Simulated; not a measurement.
# O4Ti2Li2, r2SCAN +U: a self-consistent calculation at fixed positions

Program: an electronic-structure code (development build), plane waves with its own PAW datasets. The cell is a known structure type with other elements put in, at an estimated volume. It was generated, and needn't be a real material.

## Input

Lengths are in Å, energies in eV and positions fractional. Keys for the starting density, mixing and convergence are left out.

```yaml
crystal:
  lattice:
    - [0.0, 2.75083624, 0.0]
    - [5.12655827, -2.75083624, 0.0]
    - [-0.68034112, 1.37541812, -5.03614693]
  atoms:
    - { symbol: O, position: [0.278, 0.3805, 0.205] }
    - { symbol: O, position: [0.278, 0.8805, 0.205] }
    - { symbol: O, position: [0.722, 0.1195, 0.795] }
    - { symbol: O, position: [0.722, 0.6195, 0.795] }
    - { symbol: Ti, position: [0.0, 0.0, 0.0] }
    - { symbol: Ti, position: [0.0, 0.5, 0.0] }
    - { symbol: Li, position: [0.5, 0.25, 0.5] }
    - { symbol: Li, position: [0.5, 0.75, 0.5] }
kpoints:
  mp_grid: { grid: [7, 4, 4], shift: [0.0, 0.5, 0.0] }
magnetization:
  spin_polarized: true
scf:
  occupations: { method: fermi_dirac }
hamiltonian:
  pseudopotentials: { kind: paw }
  xc: r2scan
  hubbard:
    projectors: all-electron-ortho-atomic
    sites: [{ species: Ti, l: d, u_eff: 5.01 }]
basis:
  ecutwfc: 500
```

## Result

- Free energy: -7696.6302 eV per cell, -962.0788 eV per atom (its zero depends on the PAW datasets)
- Energy extrapolated to zero smearing: -7696.6302 eV per cell
- Valence electrons: 54
- k-points at the start of the run: 56 (the crystal's symmetry wasn't imposed)
- Spin: collinear
- Total spin moment of the cell: about 2.0 μB

Electrons near each atom are the smooth valence density's integral over a sphere (radii in Å: O 0.95, Ti 1.40, Li 1.40). The spheres may overlap, only waves up to 11 Å⁻¹ are summed, and the values aren't ionic charges. The spin moments are the program's own, from other spheres that don't overlap.

| Atom | Electrons | Spin moment, μB |
|---|---|---|
| O 1 | 5.94 | 0.01 |
| O 2 | 5.94 | 0.01 |
| O 3 | 5.94 | 0.01 |
| O 4 | 5.94 | 0.01 |
| Ti 5 | 12.56 | 0.66 |
| Ti 6 | 12.56 | 0.66 |
| Li 7 | 3.02 | 0.00 |
| Li 8 | 3.02 | 0.00 |

Long-wave Fourier components of the smooth valence density, as the integral over the cell of the density times exp(-iG·r), in electrons:

| h k l | d, Å | Re | Im |
|---|---|---|---|
| 0 0 1 | 5.036 | 20.8 | 0.00 |
| 1 -1 0 | 2.654 | -0.07 | 0.00 |
| 1 -1 1 | 2.654 | 0.07 | 0.00 |
| 0 2 0 | 2.540 | 10.3 | 0.00 |
| 0 0 2 | 2.518 | 2.32 | 0.00 |
| 0 2 -1 | 2.401 | 0.81 | 0.00 |
| 1 0 0 | 2.387 | 5.90 | 0.00 |
| 1 -2 1 | 2.387 | 5.90 | 0.00 |
| 1 0 1 | 2.319 | 0.02 | 0.00 |
| 1 -2 0 | 2.319 | 0.02 | 0.00 |
| 0 2 1 | 2.155 | 27.1 | 0.00 |
| 1 -1 2 | 2.128 | 0.20 | 0.00 |
| 1 -1 -1 | 2.128 | -0.20 | 0.00 |
| 1 0 -1 | 2.025 | 24.3 | 0.00 |

This state isn't known to be the ground state.
